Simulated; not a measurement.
# ClK4Zn2, r2SCAN: a self-consistent calculation at fixed positions

Program: an electronic-structure code (development build), plane waves with its own PAW datasets. The cell is a crystal's, with a point defect. It was generated, and needn't be a real material.

## Input

Lengths are in Å, energies in eV and positions fractional. Keys for the starting density, mixing and convergence are left out.

```yaml
crystal:
  lattice:
    - [2.818054, 5.013274, 0.008323]
    - [-2.848459, 5.030829, -0.037132]
    - [0.078949, -3.373212, 8.781612]
  atoms:
    - { symbol: Cl, position: [0.003452, 0.006799, 0.995099] }
    - { symbol: K, position: [0.353154, 0.409837, 0.131302] }
    - { symbol: K, position: [0.610757, 0.630909, 0.876925] }
    - { symbol: Zn, position: [0.078028, 0.117111, 0.230677] }
    - { symbol: Zn, position: [0.940085, 0.903954, 0.756324] }
    - { symbol: K, position: [0.211343, 0.1924, 0.630925] }
    - { symbol: K, position: [0.778187, 0.77298, 0.367437] }
kpoints:
  mp_grid: { grid: [4, 4, 2], shift: [0.5, 0.0, 0.5] }
magnetization:
  spin_polarized: false
scf:
  occupations: { method: gaussian, width: 0.1166 }
  lower_state_search: "off"
hamiltonian:
  pseudopotentials: { kind: paw }
  xc: r2scan
total_charge: 2
basis:
  ecutwfc: 500
```

## Result

- Free energy: -13914.2606 eV per cell, -1987.7515 eV per atom (its zero depends on the PAW datasets)
- Energy extrapolated to zero smearing: -13914.2447 eV per cell
- Valence electrons: 65
- k-points at the start of the run: 16
- Spin: not polarised

Electrons near each atom are the smooth valence density's integral over a sphere (radii in Å: Cl 1.28, K 1.40, Zn 1.40). The spheres may overlap, only waves up to 11 Å⁻¹ are summed, and the values aren't ionic charges.

| Atom | Electrons |
|---|---|
| Cl 1 | 6.44 |
| K 2 | 7.77 |
| K 3 | 7.78 |
| Zn 4 | 11.33 |
| Zn 5 | 11.28 |
| K 6 | 7.78 |
| K 7 | 7.79 |

Long-wave Fourier components of the smooth valence density, as its integral over the cell times exp(-iG·r), in electrons:

| h k l | d, Å | Re | Im |
|---|---|---|---|
| 0 0 1 | 8.771 | 8.35 | -0.09 |
| 1 1 -1 | 4.938 | 19.0 | -3.29 |
| 0 1 0 | 4.848 | 14.6 | 0.39 |
| 1 0 0 | 4.848 | 17.6 | -2.17 |
| 1 1 0 | 4.683 | 3.35 | -3.18 |
| 0 1 -1 | 4.657 | 6.30 | -2.96 |
| 1 0 -1 | 4.593 | 4.12 | -1.50 |
| 0 0 2 | 4.386 | -16.1 | -1.30 |
| 1 1 -2 | 4.003 | -7.10 | 1.04 |
| 1 0 1 | 3.962 | -7.23 | -0.64 |
| 0 1 1 | 3.923 | -11.6 | 2.86 |
| 0 1 -2 | 3.635 | 10.5 | 1.90 |
| 1 1 1 | 3.623 | 8.15 | 2.40 |
| 1 0 -2 | 3.575 | 8.61 | 3.42 |

This state isn't known to be the ground state.
